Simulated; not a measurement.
# VW, PBE: a self-consistent calculation at fixed positions

Program: an electronic-structure code (development build), plane waves with its own PAW datasets. The system is an isolated atom, molecule or cluster in a periodic box.

## Input

Lengths are in Å, energies in eV and positions fractional. Keys for the starting density, mixing and convergence are left out.

```yaml
crystal:
  lattice:
    - [9.642553, 0.0, 0.0]
    - [0.0, 11.76903, 0.0]
    - [0.0, 0.0, 12.195064]
  atoms:
    - { symbol: V, position: [0.565717946, 0.632736611, 0.649713027], spin: 3.0 }
    - { symbol: W, position: [0.434282054, 0.367263389, 0.350286973], spin: 4.0 }
kpoints:
  mp_grid: { grid: [1, 1, 1], shift: [0.0, 0.0, 0.0] }
magnetization:
  spin_polarized: true
scf:
  occupations: { method: gaussian, width: 0.0132 }
hamiltonian:
  pseudopotentials: { kind: paw }
  xc: pbe
basis:
  ecutwfc: 420
```

## Result

- Free energy: -13283.5744 eV per cell, -6641.7872 eV per atom (its zero depends on the PAW datasets)
- Energy extrapolated to zero smearing: -13283.5744 eV per cell
- Valence electrons: 27
- k-points at the start of the run: 1
- Spin: collinear
- Total spin moment of the cell: about 1.0 μB

Electrons near each atom are the smooth valence density's integral over a sphere (radii in Å: V 1.40, W 1.40). The spheres may overlap, only waves up to 11 Å⁻¹ are summed, and the values aren't ionic charges. The spin moments are the program's own, from other spheres that don't overlap.

| Atom | Electrons | Spin moment, μB |
|---|---|---|
| V 1 | 11.64 | -4.54 |
| W 2 | 12.05 | 5.50 |

Long-wave Fourier components of the smooth valence density, as its integral over the cell times exp(-iG·r), in electrons:

| h k l | d, Å | Re | Im |
|---|---|---|---|
| 0 0 1 | 12.195 | -15.3 | -0.77 |
| 0 1 0 | 11.769 | -17.4 | -0.69 |
| 1 0 0 | 9.643 | -23.2 | -0.34 |
| 0 1 1 | 8.469 | -4.97 | 0.75 |
| 0 1 -1 | 8.469 | 24.7 | -0.07 |
| 1 0 1 | 7.564 | 5.28 | 0.64 |
| 1 0 -1 | 7.564 | 21.0 | -0.33 |
| 1 1 0 | 7.459 | 7.75 | 0.60 |
| 1 -1 0 | 7.459 | 22.1 | -0.26 |
| 1 1 1 | 6.363 | 13.5 | -0.40 |
| 1 1 -1 | 6.363 | -22.3 | -0.13 |
| 1 -1 1 | 6.363 | -20.3 | -0.21 |
| 1 -1 -1 | 6.363 | -4.88 | 0.48 |
| 0 0 2 | 6.098 | -7.02 | 0.36 |

This state isn't known to be the ground state.
